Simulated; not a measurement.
# Zr4As4, PBE with spin-orbit coupling: a self-consistent calculation at fixed positions

Program: an electronic-structure code (development build), plane waves with its own PAW datasets. The cell is a known structure type with other elements put in, at an estimated volume, with no exact symmetry. It was generated, and needn't be a real material.

## Input

Lengths are in Å, energies in eV and positions fractional. Keys for the starting density, mixing and convergence are left out.

```yaml
crystal:
  lattice:
    - [1.9116449, 3.46575766, 0.01977468]
    - [-1.91600585, 3.4682753, -0.03050948]
    - [0.17008607, -0.02096183, 13.22471803]
  atoms:
    - { symbol: Zr, position: [0.33762, 0.335314, 0.116619] }
    - { symbol: Zr, position: [0.658265, 0.665252, 0.614932] }
    - { symbol: Zr, position: [0.350348, 0.309747, 0.386346] }
    - { symbol: Zr, position: [0.659018, 0.66456, 0.882482] }
    - { symbol: As, position: [0.992402, 0.006233, 0.999255] }
    - { symbol: As, position: [0.987447, 0.002909, 0.494977] }
    - { symbol: As, position: [0.667748, 0.672172, 0.247724] }
    - { symbol: As, position: [0.335784, 0.342718, 0.752514] }
kpoints:
  mp_grid: { grid: [5, 5, 2], shift: [0.0, 0.5, 0.5] }
magnetization:
  noncollinear: true
  spin_orbit: true
scf:
  occupations: { method: cold, width: 0.0334 }
hamiltonian:
  pseudopotentials: { kind: paw_fr }
  xc: pbe
basis:
  ecutwfc: 420
```

## Result

- Free energy: -36172.7456 eV per cell, -4521.5932 eV per atom (its zero depends on the PAW datasets)
- Energy extrapolated to zero smearing: -36172.7455 eV per cell
- Valence electrons: 108
- k-points at the start of the run: 25
- Spin: spinor wavefunctions, with every site's spin moment under 0.01 μB

Electrons near each atom are the smooth valence density's integral over a sphere (radii in Å: Zr 1.40, As 1.40). The spheres may overlap, only waves up to 11 Å⁻¹ are summed, and the values aren't ionic charges.

| Atom | Electrons |
|---|---|
| Zr 1 | 9.95 |
| Zr 2 | 9.91 |
| Zr 3 | 9.99 |
| Zr 4 | 9.96 |
| As 5 | 14.38 |
| As 6 | 14.42 |
| As 7 | 14.16 |
| As 8 | 14.17 |

Long-wave Fourier components of the smooth valence density, as its integral over the cell times exp(-iG·r), in electrons:

| h k l | d, Å | Re | Im |
|---|---|---|---|
| 0 0 1 | 13.221 | 0.18 | -0.28 |
| 0 0 2 | 6.611 | 4.65 | 1.02 |
| 0 0 3 | 4.407 | -1.78 | -1.19 |
| 1 1 0 | 3.467 | -1.59 | 0.98 |
| 1 1 -1 | 3.356 | 3.63 | -1.62 |
| 0 1 0 | 3.352 | -1.93 | -0.57 |
| 1 1 1 | 3.351 | -3.04 | 0.90 |
| 1 0 0 | 3.349 | -3.85 | 1.62 |
| 0 0 4 | 3.305 | 17.6 | 1.56 |
| 0 1 -1 | 3.268 | -4.04 | 1.92 |
| 1 0 1 | 3.263 | 4.39 | -0.94 |
| 0 1 1 | 3.231 | 2.49 | -1.65 |
| 1 0 -1 | 3.230 | -3.87 | -0.12 |
| 1 1 -2 | 3.074 | 29.3 | -0.09 |

This state isn't known to be the ground state.
